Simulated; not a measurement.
# Pd2I2S2, r2SCAN: a self-consistent calculation at fixed positions

Program: an electronic-structure code (development build), plane waves with its own PAW datasets. The cell is a known structure type with other elements put in, at an estimated volume. It was generated, and needn't be a real material.

## Input

Lengths are in Å, energies in eV and positions fractional. Keys for the starting density, mixing and convergence are left out.

```yaml
crystal:
  lattice:
    - [2.314639, 3.773335, 0.0]
    - [2.314639, -3.773335, 0.0]
    - [0.0, 0.0, -9.086342]
  atoms:
    - { symbol: Pd, position: [0.4328, 0.5672, 0.7514] }
    - { symbol: Pd, position: [0.5672, 0.4328, 0.2514] }
    - { symbol: I, position: [0.995, 0.005, 0.5] }
    - { symbol: I, position: [0.005, 0.995, 0.0] }
    - { symbol: S, position: [0.7859, 0.2141, 0.7516] }
    - { symbol: S, position: [0.2141, 0.7859, 0.2516] }
kpoints:
  mp_grid: { grid: [5, 5, 2], shift: [0.0, 0.0, 0.5] }
magnetization:
  spin_polarized: false
scf:
  occupations: { method: fermi_dirac }
  lower_state_search: "off"
hamiltonian:
  pseudopotentials: { kind: paw }
  xc: r2scan
basis:
  ecutwfc: 500
```

## Result

- Free energy: -30837.3502 eV per cell, -5139.5584 eV per atom (its zero depends on the PAW datasets)
- Energy extrapolated to zero smearing: -30837.2621 eV per cell
- Valence electrons: 82
- k-points at the start of the run: 9
- Spin: not polarised

Electrons near each atom are the smooth valence density's integral over a sphere (radii in Å: Pd 1.40, I 1.40, S 1.32). The spheres may overlap, only waves up to 11 Å⁻¹ are summed, and the values aren't ionic charges.

| Atom | Electrons |
|---|---|
| Pd 1 | 17.02 |
| Pd 2 | 17.02 |
| I 3 | 14.94 |
| I 4 | 14.94 |
| S 5 | 5.15 |
| S 6 | 5.15 |

Long-wave Fourier components of the smooth valence density, as its integral over the cell times exp(-iG·r), in electrons:

| h k l | d, Å | Re | Im |
|---|---|---|---|
| 0 0 2 | 4.543 | -11.2 | 0.68 |
| 0 1 0 | 3.946 | 0.78 | 0.00 |
| 1 0 0 | 3.946 | 0.78 | 0.00 |
| 1 -1 0 | 3.773 | 35.3 | 0.00 |
| 0 1 1 | 3.619 | -4.41 | 0.76 |
| 0 1 -1 | 3.619 | 4.41 | 0.76 |
| 1 0 1 | 3.619 | 4.41 | -0.76 |
| 1 0 -1 | 3.619 | -4.41 | -0.76 |
| 1 -1 1 | 3.485 | -22.0 | -1.21 |
| 1 -1 -1 | 3.485 | 22.0 | -1.21 |
| 0 1 2 | 2.979 | 40.0 | -0.35 |
| 0 1 -2 | 2.979 | 40.0 | 0.35 |
| 1 0 2 | 2.979 | 40.0 | -0.35 |
| 1 0 -2 | 2.979 | 40.0 | 0.35 |

This state isn't known to be the ground state.
